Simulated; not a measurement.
# Sr2I2O6, PBE: a self-consistent calculation at fixed positions

Program: an electronic-structure code (development build), plane waves with its own PAW datasets. The cell is a known structure type with other elements put in, then strained and with its atoms displaced. It was generated, and needn't be a real material.

## Input

Lengths are in Å, energies in eV and positions fractional. Keys for the starting density, mixing and convergence are left out.

```yaml
crystal:
  lattice:
    - [3.618985, -0.017353, 0.011408]
    - [1.83669, -5.740861, 0.034011]
    - [-0.026469, 0.041902, -8.259087]
  atoms:
    - { symbol: Sr, position: [0.740166, 0.529313, 0.748569] }
    - { symbol: Sr, position: [0.188678, 0.505396, 0.209941] }
    - { symbol: I, position: [0.89545, 0.996615, 0.008941] }
    - { symbol: I, position: [0.898415, 0.074811, 0.47349] }
    - { symbol: O, position: [0.036456, 0.852876, 0.784723] }
    - { symbol: O, position: [0.906581, 0.147243, 0.208008] }
    - { symbol: O, position: [0.407335, 0.242119, 0.562552] }
    - { symbol: O, position: [0.660689, 0.701393, 0.065241] }
    - { symbol: O, position: [0.684175, 0.710634, 0.457899] }
    - { symbol: O, position: [0.385637, 0.29369, 0.930826] }
kpoints:
  mp_grid: { grid: [5, 3, 2], shift: [0.5, 0.0, 0.5] }
magnetization:
  spin_polarized: false
scf:
  occupations: { method: fermi_dirac }
  lower_state_search: "off"
hamiltonian:
  pseudopotentials: { kind: paw }
  xc: pbe
basis:
  ecutwfc: 420
```

## Result

- Free energy: -25512.6739 eV per cell, -2551.2674 eV per atom (its zero depends on the PAW datasets)
- Energy extrapolated to zero smearing: -25512.5779 eV per cell
- Valence electrons: 90
- k-points at the start of the run: 15
- Spin: not polarised

Electrons near each atom are the smooth valence density's integral over a sphere (radii in Å: Sr 1.40, I 1.40, O 0.95). The spheres may overlap, only waves up to 11 Å⁻¹ are summed, and the values aren't ionic charges.

| Atom | Electrons |
|---|---|
| Sr 1 | 8.01 |
| Sr 2 | 8.11 |
| I 3 | 15.24 |
| I 4 | 15.08 |
| O 5 | 5.58 |
| O 6 | 5.74 |
| O 7 | 5.63 |
| O 8 | 5.57 |
| O 9 | 5.42 |
| O 10 | 5.50 |

Long-wave Fourier components of the smooth valence density, as its integral over the cell times exp(-iG·r), in electrons:

| h k l | d, Å | Re | Im |
|---|---|---|---|
| 0 0 1 | 8.259 | 4.63 | -2.20 |
| 0 1 0 | 5.732 | 14.0 | -4.43 |
| 0 1 -1 | 4.731 | 2.24 | 7.96 |
| 0 1 1 | 4.687 | -3.07 | 3.67 |
| 0 0 2 | 4.129 | 18.0 | -1.72 |
| 1 1 0 | 3.460 | 13.3 | 11.4 |
| 1 0 0 | 3.442 | 15.8 | 17.9 |
| 0 1 -2 | 3.366 | 22.4 | -8.52 |
| 0 1 2 | 3.335 | 20.9 | -1.24 |
| 1 1 -1 | 3.202 | 0.51 | 7.66 |
| 1 1 1 | 3.181 | 1.24 | 4.55 |
| 1 0 -1 | 3.180 | 1.78 | 3.23 |
| 1 0 1 | 3.173 | 2.73 | -6.30 |
| 0 2 0 | 2.866 | 5.73 | -11.8 |

This state isn't known to be the ground state.
